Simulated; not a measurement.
# K4H4F8, PBE: a self-consistent calculation at fixed positions

Program: an electronic-structure code (development build), plane waves with its own PAW datasets. The cell is strained, with displaced atoms. It was generated, and needn't be a real material.

## Input

Lengths are in Å, energies in eV and positions fractional. Keys for the starting density, mixing and convergence are left out.

```yaml
crystal:
  lattice:
    - [-5.505887, 0.073541, 6.611293]
    - [2.807298, -2.713202, 3.320287]
    - [2.826891, 2.825929, 3.39783]
  atoms:
    - { symbol: K, position: [0.001446, 0.00107, 0.002364] }
    - { symbol: K, position: [0.493072, 0.492915, 0.514529] }
    - { symbol: K, position: [0.24873, 0.255754, 0.249123] }
    - { symbol: K, position: [0.744153, 0.753689, 0.749811] }
    - { symbol: H, position: [0.995933, 0.511238, 0.486451] }
    - { symbol: H, position: [0.497395, 0.99298, 0.002641] }
    - { symbol: H, position: [0.254036, 0.73052, 0.746399] }
    - { symbol: H, position: [0.74235, 0.240199, 0.257327] }
    - { symbol: F, position: [0.428014, 0.919229, 0.218307] }
    - { symbol: F, position: [0.926554, 0.423198, 0.720881] }
    - { symbol: F, position: [0.318345, 0.544633, 0.820249] }
    - { symbol: F, position: [0.816918, 0.045371, 0.322753] }
    - { symbol: F, position: [0.070567, 0.568075, 0.286554] }
    - { symbol: F, position: [0.570472, 0.063123, 0.795851] }
    - { symbol: F, position: [0.174608, 0.956498, 0.67982] }
    - { symbol: F, position: [0.67561, 0.459603, 0.185826] }
kpoints:
  mp_grid: { grid: [2, 4, 4], shift: [0.0, 0.0, 0.5] }
magnetization:
  spin_polarized: false
scf:
  occupations: { method: fermi_dirac }
  lower_state_search: "off"
hamiltonian:
  pseudopotentials: { kind: paw }
  xc: pbe
basis:
  ecutwfc: 420
```

## Result

- Free energy: -12686.7253 eV per cell, -792.9203 eV per atom (its zero depends on the PAW datasets)
- Energy extrapolated to zero smearing: -12686.7253 eV per cell
- Valence electrons: 96
- k-points at the start of the run: 16
- Spin: not polarised

Electrons near each atom are the smooth valence density's integral over a sphere (radii in Å: K 1.40, H 0.66, F 0.96). The spheres may overlap, only waves up to 11 Å⁻¹ are summed, and the values aren't ionic charges.

| Atom | Electrons |
|---|---|
| K 1 | 8.32 |
| K 2 | 8.33 |
| K 3 | 8.30 |
| K 4 | 8.32 |
| H 5 | 0.93 |
| H 6 | 1.00 |
| H 7 | 1.18 |
| H 8 | 1.09 |
| F 9 | 6.85 |
| F 10 | 6.82 |
| F 11 | 6.93 |
| F 12 | 6.88 |
| F 13 | 6.86 |
| F 14 | 6.87 |
| F 15 | 6.83 |
| F 16 | 6.85 |

Long-wave Fourier components of the smooth valence density, as its integral over the cell times exp(-iG·r), in electrons:

| h k l | d, Å | Re | Im |
|---|---|---|---|
| 1 0 0 | 8.466 | -0.30 | -0.29 |
| 0 0 1 | 4.710 | 0.15 | 0.34 |
| 0 1 0 | 4.612 | -0.12 | 0.14 |
| 1 0 1 | 4.318 | 0.26 | -0.21 |
| 0 1 1 | 4.313 | -0.59 | 0.35 |
| 2 0 0 | 4.233 | -0.08 | -0.64 |
| 1 1 0 | 4.201 | 1.06 | 0.05 |
| 1 1 1 | 4.153 | -0.37 | -0.11 |
| 1 0 -1 | 3.940 | 3.29 | 0.38 |
| 1 -1 0 | 3.914 | 2.10 | 1.59 |
| 1 -1 -1 | 3.594 | -0.13 | -0.26 |
| 2 0 1 | 3.332 | 0.48 | -0.22 |
| 2 1 1 | 3.331 | 71.1 | 1.40 |
| 2 1 0 | 3.258 | 0.64 | -0.87 |

This state isn't known to be the ground state.
